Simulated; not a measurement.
# Si2LuPt2, a composed functional: a self-consistent calculation at fixed positions

Program: an electronic-structure code (development build), plane waves with its own PAW datasets. The cell matches entry 1538219 of the Crystallography Open Database, at 0.985 times its volume per atom.

## Input

Lengths are in Å, energies in eV and positions fractional. Keys for the starting density, mixing and convergence are left out.

```yaml
crystal:
  lattice:
    - [0.0, 4.074975, 0.0]
    - [4.074975, 0.0, 0.0]
    - [2.037487, 2.037487, -4.944808]
  atoms:
    - { symbol: Si, position: [0.37, 0.37, 0.26] }
    - { symbol: Si, position: [0.63, 0.63, 0.74] }
    - { symbol: Lu, position: [0.0, 0.0, 0.0] }
    - { symbol: Pt, position: [0.75, 0.25, 0.5] }
    - { symbol: Pt, position: [0.25, 0.75, 0.5] }
kpoints:
  mp_grid: { grid: [3, 3, 3], shift: [0, 0, 0] }
magnetization:
  spin_polarized: false
scf:
  occupations: { method: fermi_dirac, width: 0.0996 }
hamiltonian:
  pseudopotentials: { kind: paw }
  xc: { exchange: pbe, correlation: pbe, exx: { coeff: 0.155 } }
basis:
  ecutwfc: 420
```

## Result

The hybrid ran on the mesh above. Its free energy and density were then corrected to a 5×5×4 mesh, by adding the change that a PBE run showed between the two meshes.

- Free energy: -41053.0481 eV per cell, -8210.6096 eV per atom (its zero depends on the PAW datasets)
- Valence electrons: 69
- k-points at the start of the run: 6
- Spin: not polarised

Electrons near each atom are the smooth valence density's integral over a sphere (radii in Å: Si 1.40, Lu 1.40, Pt 1.40). The spheres may overlap, only waves up to 11 Å⁻¹ are summed, and the values aren't ionic charges.

| Atom | Electrons |
|---|---|
| Si 1 | 4.08 |
| Si 2 | 4.08 |
| Lu 3 | 22.78 |
| Pt 4 | 17.49 |
| Pt 5 | 17.49 |

Long-wave Fourier components of the smooth valence density, as its integral over the cell times exp(-iG·r), in electrons:

| h k l | d, Å | Re | Im |
|---|---|---|---|
| 0 0 1 | 4.945 | -8.63 | 0.00 |
| 0 1 1 | 3.768 | 16.8 | 0.00 |
| 1 0 1 | 3.768 | 16.8 | 0.00 |
| 0 1 0 | 3.768 | 16.8 | 0.00 |
| 1 0 0 | 3.768 | 16.8 | 0.00 |
| 1 1 1 | 2.881 | -2.40 | 0.00 |
| 1 -1 0 | 2.881 | -2.40 | 0.00 |
| 0 1 2 | 2.563 | 16.4 | 0.00 |
| 1 0 2 | 2.563 | 16.4 | 0.00 |
| 0 1 -1 | 2.563 | 16.4 | 0.00 |
| 1 0 -1 | 2.563 | 16.4 | 0.00 |
| 1 1 0 | 2.490 | 32.8 | 0.00 |
| 1 1 2 | 2.490 | 32.8 | 0.00 |
| 1 -1 1 | 2.490 | 32.8 | 0.00 |

This state isn't known to be the ground state.
